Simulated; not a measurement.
# HfCo2Sn, a composed functional: a self-consistent calculation at fixed positions

Program: an electronic-structure code (development build), plane waves with its own PAW datasets. The cell is strained, with displaced atoms. It was generated, and needn't be a real material.

## Input

Lengths are in Å, energies in eV and positions fractional. Keys for the starting density, mixing and convergence are left out.

```yaml
crystal:
  lattice:
    - [-0.07596, 3.017432, 3.099869]
    - [3.200379, -0.004947, 3.028856]
    - [3.227264, 2.973304, -0.031832]
  atoms:
    - { symbol: Hf, position: [0.995277, 0.920043, 0.10623] }
    - { symbol: Co, position: [0.19413, 0.284929, 0.306347], spin: 3.0 }
    - { symbol: Co, position: [0.768104, 0.679441, 0.850641], spin: 3.0 }
    - { symbol: Sn, position: [0.464324, 0.532383, 0.493228] }
kpoints:
  mp_grid: { grid: [5, 5, 5], shift: [0, 0, 0] }
magnetization:
  spin_polarized: true
scf:
  occupations: { method: gaussian, width: 0.0786 }
hamiltonian:
  pseudopotentials: { kind: paw }
  xc:
    exchange: pbe
    correlation: pbe
    exx: { coeff: 0.473, omega: 0.123 }
basis:
  ecutwfc: 420
```

## Result

- Free energy: -32000.3809 eV per cell, -8000.0952 eV per atom (its zero depends on the PAW datasets)
- Energy extrapolated to zero smearing: -32000.3808 eV per cell
- Valence electrons: 74
- k-points at the start of the run: 63
- Spin: collinear
- Total spin moment of the cell: about 2.3 μB

Electrons near each atom are the smooth valence density's integral over a sphere (radii in Å: Hf 1.40, Co 1.39, Sn 1.40). The spheres may overlap, only waves up to 11 Å⁻¹ are summed, and the values aren't ionic charges. The spin moments are the program's own, from other spheres that don't overlap.

| Atom | Electrons | Spin moment, μB |
|---|---|---|
| Hf 1 | 24.30 | -0.27 |
| Co 2 | 17.08 | 1.67 |
| Co 3 | 16.97 | 1.74 |
| Sn 4 | 12.71 | 0.01 |

Long-wave Fourier components of the smooth valence density, as the integral over the cell of the density times exp(-iG·r), in electrons:

| h k l | d, Å | Re | Im |
|---|---|---|---|
| 1 0 0 | 3.657 | 16.6 | -0.80 |
| 0 0 1 | 3.587 | 9.13 | -14.2 |
| 0 1 0 | 3.550 | -1.24 | 10.2 |
| 1 1 1 | 3.545 | 8.63 | -2.89 |
| 0 1 1 | 3.250 | 2.67 | 5.27 |
| 1 1 0 | 3.079 | -1.31 | 3.34 |
| 1 0 1 | 2.997 | -0.18 | 0.43 |
| 1 0 -1 | 2.272 | 34.1 | 22.2 |
| 1 -1 0 | 2.221 | 35.1 | -3.53 |
| 1 2 1 | 2.200 | 37.9 | 0.95 |
| 1 1 2 | 2.187 | 29.8 | -22.9 |
| 2 1 1 | 2.161 | 38.1 | -2.60 |
| 0 1 -1 | 2.134 | 25.3 | 20.8 |
| 1 -1 -1 | 1.964 | 0.09 | -3.37 |

This state isn't known to be the ground state.
